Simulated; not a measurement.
# Cl6K2Mn, HSE06: a self-consistent calculation at fixed positions

Program: an electronic-structure code (development build), plane waves with its own PAW datasets. The cell matches entry 4344121 of the Crystallography Open Database, at 1.049 times its volume per atom.

## Input

Lengths are in Å, energies in eV and positions fractional. Keys for the starting density, mixing and convergence are left out.

```yaml
crystal:
  lattice:
    - [0.0, 4.900312, 4.900312]
    - [4.900312, 0.0, 4.900312]
    - [4.900312, 4.900312, 0.0]
  atoms:
    - { symbol: Cl, position: [0.764, 0.236, 0.236] }
    - { symbol: Cl, position: [0.236, 0.764, 0.236] }
    - { symbol: Cl, position: [0.236, 0.764, 0.764] }
    - { symbol: Cl, position: [0.764, 0.236, 0.764] }
    - { symbol: Cl, position: [0.236, 0.236, 0.764] }
    - { symbol: Cl, position: [0.764, 0.764, 0.236] }
    - { symbol: K, position: [0.25, 0.25, 0.25] }
    - { symbol: K, position: [0.75, 0.75, 0.75] }
    - { symbol: Mn, position: [0.0, 0.0, 0.0] }
kpoints:
  mp_grid: { grid: [2, 2, 2], shift: [0, 0, 0] }
magnetization:
  spin_polarized: false
scf:
  occupations: { method: fermi_dirac }
hamiltonian:
  pseudopotentials: { kind: paw }
  xc: hse06
basis:
  ecutwfc: 420
```

## Result

The hybrid ran on the mesh above. Its free energy and density were then corrected to a 3×3×3 mesh, by adding the change that a PBE run showed between the two meshes.

- Free energy: -13464.6576 eV per cell, -1496.0731 eV per atom (its zero depends on the PAW datasets)
- Valence electrons: 75
- k-points at the start of the run: 3
- Spin: not polarised

Electrons near each atom are the smooth valence density's integral over a sphere (radii in Å: Cl 1.28, K 1.40, Mn 1.40). The spheres may overlap, only waves up to 11 Å⁻¹ are summed, and the values aren't ionic charges.

| Atom | Electrons |
|---|---|
| Cl 1 | 6.20 |
| Cl 2 | 6.20 |
| Cl 3 | 6.20 |
| Cl 4 | 6.20 |
| Cl 5 | 6.20 |
| Cl 6 | 6.20 |
| K 7 | 7.79 |
| K 8 | 7.79 |
| Mn 9 | 14.60 |

Long-wave Fourier components of the smooth valence density, as its integral over the cell times exp(-iG·r), in electrons:

| h k l | d, Å | Re | Im |
|---|---|---|---|
| 0 0 1 | 5.658 | 16.2 | 0.00 |
| 0 1 0 | 5.658 | 16.2 | 0.00 |
| 1 0 0 | 5.658 | 16.2 | 0.00 |
| 1 1 1 | 5.658 | 16.2 | 0.00 |
| 0 1 1 | 4.900 | 9.95 | 0.00 |
| 1 0 1 | 4.900 | 9.95 | 0.00 |
| 1 1 0 | 4.900 | 9.95 | 0.00 |
| 0 1 -1 | 3.465 | 14.1 | 0.00 |
| 1 0 -1 | 3.465 | 14.1 | 0.00 |
| 1 1 2 | 3.465 | 14.1 | 0.00 |
| 1 2 1 | 3.465 | 14.1 | 0.00 |
| 1 -1 0 | 3.465 | 14.1 | 0.00 |
| 2 1 1 | 3.465 | 14.1 | 0.00 |
| 0 1 2 | 2.955 | 9.51 | 0.00 |

This state isn't known to be the ground state.
